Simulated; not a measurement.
# Cu2Tb, a composed functional: a self-consistent calculation at fixed positions

Program: an electronic-structure code (development build), plane waves with its own PAW datasets. The cell is a known structure type with other elements put in, then strained and with its atoms displaced. It was generated, and needn't be a real material.

## Input

Lengths are in Å, energies in eV and positions fractional. Keys for the starting density, mixing and convergence are left out.

```yaml
crystal:
  lattice:
    - [-0.01081, 3.32843, -0.00756]
    - [3.368274, -0.01081, -0.020821]
    - [1.704698, 1.668238, -4.182963]
  atoms:
    - { symbol: Cu, position: [0.260292, 0.336648, 0.315432] }
    - { symbol: Cu, position: [0.714386, 0.706244, 0.6172] }
    - { symbol: Tb, position: [0.94967, 0.010908, 0.016522] }
kpoints:
  mp_grid: { grid: [6, 6, 4], shift: [0.5, 0.5, 0.5] }
magnetization:
  spin_polarized: false
scf:
  occupations: { method: gaussian, width: 0.0677 }
  lower_state_search: "off"
hamiltonian:
  pseudopotentials: { kind: paw }
  xc:
    exchange: { pbe: { weight: 1.0, kappa: 0.964, mu: 0.1789 } }
    correlation: pbesol
basis:
  ecutwfc: 420
```

## Result

- Free energy: -23132.4380 eV per cell, -7710.8127 eV per atom (its zero depends on the PAW datasets)
- Energy extrapolated to zero smearing: -23132.3916 eV per cell
- Valence electrons: 57
- k-points at the start of the run: 72
- Spin: not polarised

Electrons near each atom are the smooth valence density's integral over a sphere (radii in Å: Cu 1.40, Tb 1.40). The spheres may overlap, only waves up to 11 Å⁻¹ are summed, and the values aren't ionic charges.

| Atom | Electrons |
|---|---|
| Cu 1 | 18.80 |
| Cu 2 | 18.69 |
| Tb 3 | 17.23 |

Long-wave Fourier components of the smooth valence density, as its integral over the cell times exp(-iG·r), in electrons:

| h k l | d, Å | Re | Im |
|---|---|---|---|
| 0 0 1 | 4.168 | -4.45 | -5.52 |
| 0 1 1 | 3.136 | -3.36 | -3.25 |
| 0 1 0 | 3.109 | 0.24 | 0.78 |
| 1 0 1 | 3.096 | -8.76 | -3.62 |
| 1 0 0 | 3.086 | 7.09 | 3.37 |
| 1 -1 0 | 2.375 | 32.9 | 8.80 |
| 1 1 1 | 2.360 | 32.6 | 5.02 |
| 0 1 2 | 2.157 | 31.0 | 4.52 |
| 1 0 2 | 2.138 | 28.8 | 12.2 |
| 0 1 -1 | 2.131 | 30.2 | -7.62 |
| 1 0 -1 | 2.128 | 28.5 | 0.59 |
| 0 0 2 | 2.084 | 1.10 | -4.79 |
| 1 -1 -1 | 2.068 | -10.9 | 3.76 |
| 1 1 2 | 2.064 | 3.17 | -1.55 |

This state isn't known to be the ground state.
